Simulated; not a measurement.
# ZnCNi3, revPBE0: a self-consistent calculation at fixed positions

Program: an electronic-structure code (development build), plane waves with its own PAW datasets. The cell is a known structure type with other elements put in, then strained and with its atoms displaced. It was generated, and needn't be a real material.

## Input

Lengths are in Å, energies in eV and positions fractional. Keys for the starting density, mixing and convergence are left out.

```yaml
crystal:
  lattice:
    - [3.773245, 0.027567, 0.008336]
    - [0.027567, 3.666675, 0.006639]
    - [0.008336, 0.006639, 3.692218]
  atoms:
    - { symbol: Zn, position: [0.004059, 0.991097, 0.987642] }
    - { symbol: C, position: [0.500145, 0.462649, 0.456203] }
    - { symbol: Ni, position: [0.017879, 0.505229, 0.513276], spin: 2.0 }
    - { symbol: Ni, position: [0.51058, 0.983227, 0.495138], spin: -2.0 }
    - { symbol: Ni, position: [0.485168, 0.486377, 0.986593], spin: 2.0 }
kpoints:
  mp_grid: { grid: [5, 5, 5], shift: [0, 0, 0] }
magnetization:
  spin_polarized: true
scf:
  occupations: { method: fermi_dirac, width: 0.0432 }
hamiltonian:
  pseudopotentials: { kind: paw }
  xc: revpbe0
basis:
  ecutwfc: 420
```

## Result

- Free energy: -21094.8918 eV per cell, -4218.9784 eV per atom (its zero depends on the PAW datasets)
- Energy extrapolated to zero smearing: -21094.8915 eV per cell
- Valence electrons: 70
- k-points at the start of the run: 63
- Spin: collinear
- Total spin moment of the cell: about 0.2 μB

Electrons near each atom are the smooth valence density's integral over a sphere (radii in Å: Zn 1.40, C 1.06, Ni 1.38). The spheres may overlap, only waves up to 11 Å⁻¹ are summed, and the values aren't ionic charges. The spin moments are the program's own, from other spheres that don't overlap.

| Atom | Electrons | Spin moment, μB |
|---|---|---|
| Zn 1 | 11.39 | 0.01 |
| C 2 | 4.40 | -0.02 |
| Ni 3 | 18.33 | 0.54 |
| Ni 4 | 18.52 | -0.57 |
| Ni 5 | 18.55 | 0.23 |

Long-wave Fourier components of the smooth valence density, as its integral over the cell times exp(-iG·r), in electrons:

| h k l | d, Å | Re | Im |
|---|---|---|---|
| 1 0 0 | 3.773 | -8.37 | -2.33 |
| 0 0 1 | 3.692 | -8.20 | 2.01 |
| 0 1 0 | 3.666 | -8.21 | 0.66 |
| 1 1 0 | 2.649 | -3.07 | 4.37 |
| 1 0 1 | 2.645 | -2.63 | 0.77 |
| 1 0 -1 | 2.633 | -3.16 | -2.36 |
| 1 -1 0 | 2.610 | -2.81 | 2.17 |
| 0 1 1 | 2.606 | -3.10 | -3.30 |
| 0 1 -1 | 2.597 | -2.97 | -0.58 |
| 1 1 1 | 2.158 | 38.2 | 1.15 |
| 1 1 -1 | 2.147 | 38.6 | 0.18 |
| 1 -1 1 | 2.132 | 38.2 | -2.43 |
| 1 -1 -1 | 2.131 | 38.3 | -3.40 |
| 2 0 0 | 1.887 | 36.5 | -2.03 |

This state isn't known to be the ground state.
